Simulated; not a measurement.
# ScRu, r2SCAN: a self-consistent calculation at fixed positions

Program: an electronic-structure code (development build), plane waves with its own PAW datasets. The cell matches entry 1523180 of the Crystallography Open Database, at 1.001 times its volume per atom.

## Input

Lengths are in Å, energies in eV and positions fractional. Keys for the starting density, mixing and convergence are left out.

```yaml
crystal:
  lattice:
    - [3.20453, 0.0, 0.0]
    - [0.0, 3.20453, 0.0]
    - [0.0, 0.0, 3.20453]
  atoms:
    - { symbol: Sc, position: [0.5, 0.5, 0.5] }
    - { symbol: Ru, position: [0.0, 0.0, 0.0] }
kpoints:
  mp_grid: { grid: [6, 6, 6], shift: [0.5, 0.5, 0.5] }
magnetization:
  spin_polarized: false
scf:
  occupations: { method: fermi_dirac }
  lower_state_search: "off"
hamiltonian:
  pseudopotentials: { kind: paw }
  xc: r2scan
basis:
  ecutwfc: 500
```

## Result

- Free energy: -8032.3632 eV per cell, -4016.1816 eV per atom (its zero depends on the PAW datasets)
- Energy extrapolated to zero smearing: -8032.3198 eV per cell
- Valence electrons: 27
- k-points at the start of the run: 10
- Spin: not polarised

Electrons near each atom are the smooth valence density's integral over a sphere (radii in Å: Sc 1.40, Ru 1.40). The spheres may overlap, only waves up to 11 Å⁻¹ are summed, and the values aren't ionic charges.

| Atom | Electrons |
|---|---|
| Sc 1 | 9.83 |
| Ru 2 | 15.21 |

Long-wave Fourier components of the smooth valence density, as its integral over the cell times exp(-iG·r), in electrons:

| h k l | d, Å | Re | Im |
|---|---|---|---|
| 0 0 1 | 3.204 | 3.59 | 0.00 |
| 0 1 0 | 3.204 | 3.59 | 0.00 |
| 1 0 0 | 3.204 | 3.59 | 0.00 |
| 0 1 1 | 2.266 | 11.8 | 0.00 |
| 0 1 -1 | 2.266 | 11.8 | 0.00 |
| 1 0 1 | 2.266 | 11.8 | 0.00 |
| 1 0 -1 | 2.266 | 11.8 | 0.00 |
| 1 1 0 | 2.266 | 11.8 | 0.00 |
| 1 -1 0 | 2.266 | 11.8 | 0.00 |
| 1 1 1 | 1.850 | 1.38 | 0.00 |
| 1 1 -1 | 1.850 | 1.38 | 0.00 |
| 1 -1 1 | 1.850 | 1.38 | 0.00 |
| 1 -1 -1 | 1.850 | 1.38 | 0.00 |
| 0 0 2 | 1.602 | 6.35 | 0.00 |

This state isn't known to be the ground state.
